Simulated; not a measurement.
# BrPd3, PBE: a self-consistent calculation at fixed positions

Program: an electronic-structure code (development build), plane waves with its own PAW datasets. The cell is a known structure type with other elements put in, at an estimated volume. It was generated, and needn't be a real material.

## Input

Lengths are in Å, energies in eV and positions fractional. Keys for the starting density, mixing and convergence are left out.

```yaml
crystal:
  lattice:
    - [4.195231, 0.0, 0.0]
    - [0.0, 4.195231, 0.0]
    - [0.0, 0.0, 4.195231]
  atoms:
    - { symbol: Br, position: [0.0, 0.0, 0.0] }
    - { symbol: Pd, position: [0.0, 0.5, 0.5] }
    - { symbol: Pd, position: [0.5, 0.0, 0.5] }
    - { symbol: Pd, position: [0.5, 0.5, 0.0] }
kpoints:
  mp_grid: { grid: [4, 4, 4], shift: [0.5, 0.5, 0.5] }
magnetization:
  spin_polarized: false
scf:
  occupations: { method: fermi_dirac }
  lower_state_search: "off"
hamiltonian:
  pseudopotentials: { kind: paw }
  xc: pbe
basis:
  ecutwfc: 420
```

## Result

- Free energy: -23700.2118 eV per cell, -5925.0530 eV per atom (its zero depends on the PAW datasets)
- Energy extrapolated to zero smearing: -23700.0868 eV per cell
- Valence electrons: 61
- k-points at the start of the run: 4
- Spin: not polarised

Electrons near each atom are the smooth valence density's integral over a sphere (radii in Å: Br 1.40, Pd 1.40). The spheres may overlap, only waves up to 11 Å⁻¹ are summed, and the values aren't ionic charges.

| Atom | Electrons |
|---|---|
| Br 1 | 5.98 |
| Pd 2 | 17.06 |
| Pd 3 | 17.06 |
| Pd 4 | 17.06 |

Long-wave Fourier components of the smooth valence density, as its integral over the cell times exp(-iG·r), in electrons:

| h k l | d, Å | Re | Im |
|---|---|---|---|
| 0 0 1 | 4.195 | -9.93 | 0.00 |
| 0 1 0 | 4.195 | -9.93 | 0.00 |
| 1 0 0 | 4.195 | -9.93 | 0.00 |
| 0 1 1 | 2.966 | -8.82 | 0.00 |
| 0 1 -1 | 2.966 | -8.82 | 0.00 |
| 1 0 1 | 2.966 | -8.82 | 0.00 |
| 1 0 -1 | 2.966 | -8.82 | 0.00 |
| 1 1 0 | 2.966 | -8.82 | 0.00 |
| 1 -1 0 | 2.966 | -8.82 | 0.00 |
| 1 1 1 | 2.422 | 30.2 | 0.00 |
| 1 1 -1 | 2.422 | 30.2 | 0.00 |
| 1 -1 1 | 2.422 | 30.2 | 0.00 |
| 1 -1 -1 | 2.422 | 30.2 | 0.00 |
| 0 0 2 | 2.098 | 24.9 | 0.00 |

This state isn't known to be the ground state.
